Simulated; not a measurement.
# Cu2Se2Fe2O2, r2SCAN +U: a self-consistent calculation at fixed positions

Program: an electronic-structure code (development build), plane waves with its own PAW datasets. The cell is a known structure type with other elements put in, then strained and with its atoms displaced. It was generated, and needn't be a real material.

## Input

Lengths are in Å, energies in eV and positions fractional. Keys for the starting density, mixing and convergence are left out.

```yaml
crystal:
  lattice:
    - [3.844475, -0.015143, -0.003274]
    - [-0.015143, 3.882712, -0.029067]
    - [-0.007405, -0.065749, 8.627495]
  atoms:
    - { symbol: Cu, position: [0.723946, 0.222245, 0.483354] }
    - { symbol: Cu, position: [0.19873, 0.733589, 0.496392] }
    - { symbol: Se, position: [0.241704, 0.263863, 0.339381] }
    - { symbol: Se, position: [0.756367, 0.783102, 0.652657] }
    - { symbol: Fe, position: [0.281885, 0.759401, 0.004188] }
    - { symbol: Fe, position: [0.721596, 0.251809, 0.005074] }
    - { symbol: O, position: [0.254617, 0.226516, 0.921538] }
    - { symbol: O, position: [0.764767, 0.766387, 0.07766] }
kpoints:
  mp_grid: { grid: [5, 5, 2], shift: [0.5, 0.5, 0.5] }
magnetization:
  spin_polarized: true
scf:
  occupations: { method: gaussian, width: 0.0942 }
hamiltonian:
  pseudopotentials: { kind: paw }
  xc: r2scan
  hubbard:
    projectors: all-electron-ortho-atomic
    sites:
      - { species: Cu, l: d, u_eff: 5.14 }
      - { species: Fe, l: d, u_eff: 4.7 }
total_charge: -1
basis:
  ecutwfc: 500
```

## Result

- Free energy: -34313.2616 eV per cell, -4289.1577 eV per atom (its zero depends on the PAW datasets)
- Energy extrapolated to zero smearing: -34313.2539 eV per cell
- Valence electrons: 115
- k-points at the start of the run: 25
- Spin: collinear
- Total spin moment of the cell: about 0.2 μB

Electrons near each atom are the smooth valence density's integral over a sphere (radii in Å: Cu 1.40, Se 1.40, Fe 1.40, O 0.95). The spheres may overlap, only waves up to 11 Å⁻¹ are summed, and the values aren't ionic charges. The spin moments are the program's own, from other spheres that don't overlap.

| Atom | Electrons | Spin moment, μB |
|---|---|---|
| Cu 1 | 19.07 | 0.03 |
| Cu 2 | 19.09 | 0.03 |
| Se 3 | 15.39 | 0.03 |
| Se 4 | 15.36 | 0.04 |
| Fe 5 | 15.67 | -3.31 |
| Fe 6 | 15.62 | 3.29 |
| O 7 | 5.76 | 0.00 |
| O 8 | 5.79 | 0.00 |

Long-wave Fourier components of the smooth valence density, as its integral over the cell times exp(-iG·r), in electrons:

| h k l | d, Å | Re | Im |
|---|---|---|---|
| 0 0 1 | 8.627 | -12.8 | -3.59 |
| 0 0 2 | 4.313 | 54.6 | 2.18 |
| 0 1 0 | 3.882 | 4.54 | -0.08 |
| 1 0 0 | 3.844 | -0.85 | 0.64 |
| 0 1 -1 | 3.561 | 16.2 | -3.37 |
| 0 1 1 | 3.520 | -16.6 | 2.14 |
| 1 0 -1 | 3.514 | 6.53 | -0.85 |
| 1 0 1 | 3.509 | -21.2 | -1.12 |
| 0 1 -2 | 2.908 | -27.1 | 3.84 |
| 0 0 3 | 2.876 | 15.5 | -5.76 |
| 1 0 -2 | 2.873 | -26.7 | 1.69 |
| 1 0 2 | 2.867 | 22.4 | 0.90 |
| 0 1 2 | 2.864 | 30.4 | -0.78 |
| 1 -1 0 | 2.743 | -20.1 | -0.98 |

This state isn't known to be the ground state.
